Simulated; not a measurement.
# Ir4V4, PBE: a self-consistent calculation at fixed positions

Program: an electronic-structure code (development build), plane waves with its own PAW datasets. The cell is a crystal's, with a point defect. It was generated, and needn't be a real material.

## Input

Lengths are in Å, energies in eV and positions fractional. Keys for the starting density, mixing and convergence are left out.

```yaml
crystal:
  lattice:
    - [5.954123, 2.959264, -0.197068]
    - [-0.01508, 5.948688, -0.106535]
    - [-0.075058, -0.055607, 3.074047]
  atoms:
    - { symbol: Ir, position: [0.999373, 0.977545, 0.995783] }
    - { symbol: V, position: [0.010428, 0.485566, 0.938041] }
    - { symbol: Ir, position: [0.521428, 0.232162, 0.00968] }
    - { symbol: Ir, position: [0.493447, 0.750511, 0.107033] }
    - { symbol: Ir, position: [0.255277, 0.133615, 0.54556] }
    - { symbol: V, position: [0.262989, 0.619103, 0.548856] }
    - { symbol: V, position: [0.721178, 0.397226, 0.495093] }
    - { symbol: V, position: [0.757469, 0.878154, 0.552437] }
kpoints:
  mp_grid: { grid: [3, 4, 6], shift: [0.0, 0.0, 0.5] }
magnetization:
  spin_polarized: false
scf:
  occupations: { method: gaussian, width: 0.2324 }
  lower_state_search: "off"
hamiltonian:
  pseudopotentials: { kind: paw }
  xc: pbe
basis:
  ecutwfc: 420
```

## Result

- Free energy: -59391.1621 eV per cell, -7423.8953 eV per atom (its zero depends on the PAW datasets)
- Energy extrapolated to zero smearing: -59391.0350 eV per cell
- Valence electrons: 120
- k-points at the start of the run: 36
- Spin: not polarised

Electrons near each atom are the smooth valence density's integral over a sphere (radii in Å: Ir 1.40, V 1.40). The spheres may overlap, only waves up to 11 Å⁻¹ are summed, and the values aren't ionic charges.

| Atom | Electrons |
|---|---|
| Ir 1 | 16.24 |
| V 2 | 12.58 |
| Ir 3 | 16.41 |
| Ir 4 | 16.38 |
| Ir 5 | 16.37 |
| V 6 | 12.69 |
| V 7 | 12.79 |
| V 8 | 12.85 |

Long-wave Fourier components of the smooth valence density, as its integral over the cell times exp(-iG·r), in electrons:

| h k l | d, Å | Re | Im |
|---|---|---|---|
| 1 0 0 | 5.956 | -6.02 | -2.71 |
| 0 1 0 | 5.333 | 5.04 | -0.90 |
| 1 1 0 | 5.306 | 1.96 | 1.01 |
| 1 -1 0 | 3.312 | 3.67 | -2.16 |
| 2 1 0 | 3.292 | -4.27 | 5.60 |
| 0 0 1 | 3.070 | 1.69 | 4.53 |
| 2 0 0 | 2.978 | 3.40 | -3.08 |
| 1 2 0 | 2.973 | 2.77 | 8.09 |
| 1 0 -1 | 2.784 | -0.58 | -7.85 |
| 1 1 -1 | 2.722 | 9.55 | 8.37 |
| 1 0 1 | 2.676 | 4.77 | 10.6 |
| 0 1 -1 | 2.673 | -0.35 | 0.44 |
| 0 2 0 | 2.667 | 0.55 | 0.48 |
| 2 2 0 | 2.653 | 0.32 | 3.72 |

This state isn't known to be the ground state.
